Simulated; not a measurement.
# InTlS2, PBE: a self-consistent calculation at fixed positions

Program: an electronic-structure code (development build), plane waves with its own PAW datasets. The cell matches entry 7222900 of the Crystallography Open Database, at 1.012 times its volume per atom.

## Input

Lengths are in Å, energies in eV and positions fractional. Keys for the starting density, mixing and convergence are left out.

```yaml
crystal:
  lattice:
    - [7.76185455, 0.0, 0.0]
    - [6.81477776, 3.71553852, 0.0]
    - [6.81477776, 1.73706891, 3.28447946]
  atoms:
    - { symbol: In, position: [0.5, 0.5, 0.5] }
    - { symbol: Tl, position: [0.0, 0.0, 0.0] }
    - { symbol: S, position: [0.23, 0.23, 0.23] }
    - { symbol: S, position: [0.77, 0.77, 0.77] }
kpoints:
  mp_grid: { grid: [6, 6, 6], shift: [0.5, 0.5, 0.5] }
magnetization:
  spin_polarized: false
scf:
  occupations: { method: gaussian, width: 0.1394 }
  lower_state_search: "off"
hamiltonian:
  pseudopotentials: { kind: paw }
  xc: pbe
basis:
  ecutwfc: 420
```

## Result

- Free energy: -18848.1678 eV per cell, -4712.0420 eV per atom (its zero depends on the PAW datasets)
- Energy extrapolated to zero smearing: -18848.1678 eV per cell
- Valence electrons: 38
- k-points at the start of the run: 28
- Spin: not polarised

Electrons near each atom are the smooth valence density's integral over a sphere (radii in Å: In 1.40, Tl 1.40, S 1.32). The spheres may overlap, only waves up to 11 Å⁻¹ are summed, and the values aren't ionic charges.

| Atom | Electrons |
|---|---|
| In 1 | 11.42 |
| Tl 2 | 11.16 |
| S 3 | 5.32 |
| S 4 | 5.32 |

Long-wave Fourier components of the smooth valence density, as the integral over the cell of the density times exp(-iG·r), in electrons:

| h k l | d, Å | Re | Im |
|---|---|---|---|
| 1 1 1 | 7.439 | -4.06 | 0.00 |
| 2 2 2 | 3.720 | 11.9 | 0.00 |
| 1 0 0 | 3.284 | 0.27 | 0.00 |
| 0 0 1 | 3.284 | 0.27 | 0.00 |
| 0 1 0 | 3.284 | 0.27 | 0.00 |
| 0 1 1 | 3.183 | 9.56 | 0.00 |
| 1 0 1 | 3.183 | 9.56 | 0.00 |
| 1 1 0 | 3.183 | 9.56 | 0.00 |
| 1 1 2 | 2.853 | 18.0 | 0.00 |
| 2 1 1 | 2.853 | 18.0 | 0.00 |
| 1 2 1 | 2.853 | 18.0 | 0.00 |
| 1 2 2 | 2.664 | 1.77 | 0.00 |
| 2 1 2 | 2.664 | 1.77 | 0.00 |
| 2 2 1 | 2.664 | 1.77 | 0.00 |

This state isn't known to be the ground state.
